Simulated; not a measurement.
# KBr, a composed functional: a self-consistent calculation at fixed positions

Program: an electronic-structure code (development build), plane waves with its own PAW datasets. The cell is a known structure type with other elements put in, then strained and with its atoms displaced. It was generated, and needn't be a real material.

## Input

Lengths are in Å, energies in eV and positions fractional. Keys for the starting density, mixing and convergence are left out.

```yaml
crystal:
  lattice:
    - [4.158011, -0.00748, -0.003773]
    - [-0.00748, 4.211748, 0.006571]
    - [-0.003773, 0.006571, 4.159881]
  atoms:
    - { symbol: K, position: [0.127656, 0.943987, 0.039224] }
    - { symbol: Br, position: [0.493642, 0.51053, 0.507983] }
kpoints:
  mp_grid: { grid: [3, 3, 3], shift: [0, 0, 0] }
magnetization:
  spin_polarized: false
scf:
  occupations: { method: fermi_dirac, width: 0.0333 }
hamiltonian:
  pseudopotentials: { kind: paw }
  xc: { exchange: pbe, correlation: pbe, exx: { coeff: 0.327 } }
basis:
  ecutwfc: 420
```

## Result

The hybrid ran on the mesh above. Its free energy and density were then corrected to a 4×4×4 mesh, by adding the change that a PBE run showed between the two meshes.

- Free energy: -4328.2485 eV per cell, -2164.1242 eV per atom (its zero depends on the PAW datasets)
- Valence electrons: 16
- k-points at the start of the run: 14
- Spin: not polarised

Electrons near each atom are the smooth valence density's integral over a sphere (radii in Å: K 1.40, Br 1.40). The spheres may overlap, only waves up to 11 Å⁻¹ are summed, and the values aren't ionic charges.

| Atom | Electrons |
|---|---|
| K 1 | 7.81 |
| Br 2 | 6.12 |

Long-wave Fourier components of the smooth valence density, as its integral over the cell times exp(-iG·r), in electrons:

| h k l | d, Å | Re | Im |
|---|---|---|---|
| 0 1 0 | 4.212 | 1.33 | 2.52 |
| 0 0 1 | 4.160 | 1.55 | -1.32 |
| 1 0 0 | 4.158 | -0.19 | -4.78 |
| 0 1 1 | 2.964 | 7.76 | 0.20 |
| 1 -1 0 | 2.964 | 4.82 | -4.27 |
| 0 1 -1 | 2.955 | 6.91 | 2.75 |
| 1 1 0 | 2.954 | 7.28 | -2.25 |
| 1 0 -1 | 2.943 | 6.99 | -2.37 |
| 1 0 1 | 2.938 | 5.24 | -4.32 |
| 1 -1 -1 | 2.418 | 0.89 | -3.43 |
| 1 -1 1 | 2.410 | -0.89 | -4.06 |
| 1 1 1 | 2.409 | 1.47 | -2.44 |
| 1 1 -1 | 2.407 | 2.31 | -0.85 |
| 0 2 0 | 2.106 | 3.39 | 1.95 |

This state isn't known to be the ground state.
